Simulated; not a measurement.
# RuS4Cu2Ge, revPBE: a self-consistent calculation at fixed positions

Program: an electronic-structure code (development build), plane waves with its own PAW datasets. The cell is a known structure type with other elements put in, at an estimated volume. It was generated, and needn't be a real material.

## Input

Lengths are in Å, energies in eV and positions fractional. Keys for the starting density, mixing and convergence are left out.

```yaml
crystal:
  lattice:
    - [0.0, 5.33070934, 0.0]
    - [5.33070934, 0.0, 0.0]
    - [2.66535517, 2.66535517, -5.27006123]
  atoms:
    - { symbol: Ru, position: [0.0, 0.0, 0.0] }
    - { symbol: S, position: [0.387, 0.387, 0.736] }
    - { symbol: S, position: [0.613, 0.123, 0.264] }
    - { symbol: S, position: [0.877, 0.877, 0.736] }
    - { symbol: S, position: [0.123, 0.613, 0.264] }
    - { symbol: Cu, position: [0.75, 0.25, 0.5] }
    - { symbol: Cu, position: [0.25, 0.75, 0.5] }
    - { symbol: Ge, position: [0.5, 0.5, 0.0] }
kpoints:
  mp_grid: { grid: [4, 4, 4], shift: [0.0, 0.0, 0.5] }
magnetization:
  spin_polarized: false
scf:
  occupations: { method: fermi_dirac }
  lower_state_search: "off"
hamiltonian:
  pseudopotentials: { kind: paw }
  xc: revpbe
basis:
  ecutwfc: 420
```

## Result

- Free energy: -27059.9277 eV per cell, -3382.4910 eV per atom (its zero depends on the PAW datasets)
- Energy extrapolated to zero smearing: -27059.8367 eV per cell
- Valence electrons: 92
- k-points at the start of the run: 11
- Spin: not polarised

Electrons near each atom are the smooth valence density's integral over a sphere (radii in Å: Ru 1.40, S 1.32, Cu 1.40, Ge 1.40). The spheres may overlap, only waves up to 11 Å⁻¹ are summed, and the values aren't ionic charges.

| Atom | Electrons |
|---|---|
| Ru 1 | 15.14 |
| S 2 | 5.50 |
| S 3 | 5.50 |
| S 4 | 5.50 |
| S 5 | 5.50 |
| Cu 6 | 18.93 |
| Cu 7 | 18.93 |
| Ge 8 | 13.16 |

Long-wave Fourier components of the smooth valence density, as its integral over the cell times exp(-iG·r), in electrons:

| h k l | d, Å | Re | Im |
|---|---|---|---|
| 0 0 1 | 5.270 | -10.6 | 0.00 |
| 0 1 0 | 4.757 | 0.85 | 0.00 |
| 0 1 1 | 4.757 | 0.85 | 0.00 |
| 1 0 0 | 4.757 | 0.85 | 0.00 |
| 1 0 1 | 4.757 | 0.85 | 0.00 |
| 1 -1 0 | 3.769 | -9.63 | 0.00 |
| 1 1 1 | 3.769 | -9.63 | 0.00 |
| 1 1 0 | 3.066 | 48.9 | 10.8 |
| 1 1 2 | 3.066 | 48.9 | -10.8 |
| 1 -1 1 | 3.066 | 48.9 | 10.8 |
| 1 -1 -1 | 3.066 | 48.9 | -10.8 |
| 0 1 2 | 2.933 | 0.27 | 0.00 |
| 0 1 -1 | 2.933 | 0.27 | 0.00 |
| 1 0 2 | 2.933 | 0.27 | 0.00 |

This state isn't known to be the ground state.
